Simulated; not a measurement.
# Mg6Nd5Ni4, PBE: a self-consistent calculation at fixed positions

Program: an electronic-structure code (development build), plane waves with its own PAW datasets. The system is an isolated atom, molecule or cluster in a periodic box.

## Input

Lengths are in Å, energies in eV and positions fractional. Keys for the starting density, mixing and convergence are left out.

```yaml
crystal:
  lattice:
    - [15.000763, 0.0, 0.0]
    - [0.0, 13.983099, 0.0]
    - [0.0, 0.0, 14.934062]
  atoms:
    - { symbol: Mg, position: [0.456182667, 0.465722571, 0.451299348] }
    - { symbol: Nd, position: [0.644860663, 0.391571169, 0.402813452] }
    - { symbol: Ni, position: [0.536864961, 0.346097547, 0.562641541] }
    - { symbol: Nd, position: [0.422508697, 0.445899389, 0.661366206] }
    - { symbol: Mg, position: [0.596157843, 0.522819074, 0.563441435] }
    - { symbol: Ni, position: [0.579709651, 0.589372697, 0.398630098] }
    - { symbol: Nd, position: [0.462757392, 0.68788538, 0.498958049] }
    - { symbol: Ni, position: [0.758871429, 0.293199107, 0.302396694] }
    - { symbol: Ni, position: [0.354606818, 0.642820944, 0.656439295] }
    - { symbol: Mg, position: [0.514608408, 0.501395886, 0.265967498] }
    - { symbol: Mg, position: [0.47205152, 0.258677478, 0.428845053] }
    - { symbol: Nd, position: [0.686637588, 0.636098694, 0.242205543] }
    - { symbol: Mg, position: [0.290192395, 0.555057593, 0.524197556] }
    - { symbol: Mg, position: [0.498024406, 0.710278099, 0.289398854] }
    - { symbol: Nd, position: [0.241128571, 0.741322522, 0.757794457] }
kpoints:
  mp_grid: { grid: [1, 1, 1], shift: [0.0, 0.0, 0.0] }
magnetization:
  spin_polarized: false
scf:
  occupations: { method: fermi_dirac }
  lower_state_search: "off"
hamiltonian:
  pseudopotentials: { kind: paw }
  xc: pbe
basis:
  ecutwfc: 420
```

## Result

- Free energy: -71530.9225 eV per cell, -4768.7282 eV per atom (its zero depends on the PAW datasets)
- Energy extrapolated to zero smearing: -71528.9183 eV per cell
- Valence electrons: 202
- k-points at the start of the run: 1
- Spin: not polarised

Electrons near each atom are the smooth valence density's integral over a sphere (radii in Å: Mg 1.40, Nd 1.40, Ni 1.38). The spheres may overlap, only waves up to 11 Å⁻¹ are summed, and the values aren't ionic charges.

| Atom | Electrons |
|---|---|
| Mg 1 | 9.10 |
| Nd 2 | 11.59 |
| Ni 3 | 17.47 |
| Nd 4 | 11.57 |
| Mg 5 | 9.01 |
| Ni 6 | 17.62 |
| Nd 7 | 11.58 |
| Ni 8 | 17.11 |
| Ni 9 | 17.41 |
| Mg 10 | 8.92 |
| Mg 11 | 8.83 |
| Nd 12 | 11.51 |
| Mg 13 | 8.89 |
| Mg 14 | 8.89 |
| Nd 15 | 11.50 |

Long-wave Fourier components of the smooth valence density, as its integral over the cell times exp(-iG·r), in electrons:

| h k l | d, Å | Re | Im |
|---|---|---|---|
| 1 0 0 | 15.001 | -130 | 9.15 |
| 0 0 1 | 14.934 | -117 | -23.5 |
| 0 1 0 | 13.983 | -120 | 16.7 |
| 1 0 1 | 10.584 | 155 | 13.1 |
| 1 0 -1 | 10.584 | 23.3 | -18.4 |
| 1 1 0 | 10.228 | 124 | -17.8 |
| 1 -1 0 | 10.228 | 47.6 | 1.05 |
| 0 1 1 | 10.207 | 59.3 | 18.9 |
| 0 1 -1 | 10.207 | 93.9 | -7.83 |
| 1 1 1 | 8.439 | -119 | 4.27 |
| 1 1 -1 | 8.439 | -31.2 | -8.23 |
| 1 -1 1 | 8.439 | -58.4 | -17.9 |
| 1 -1 -1 | 8.439 | -21.0 | 23.6 |
| 2 0 0 | 7.500 | 27.9 | -7.67 |

This state isn't known to be the ground state.
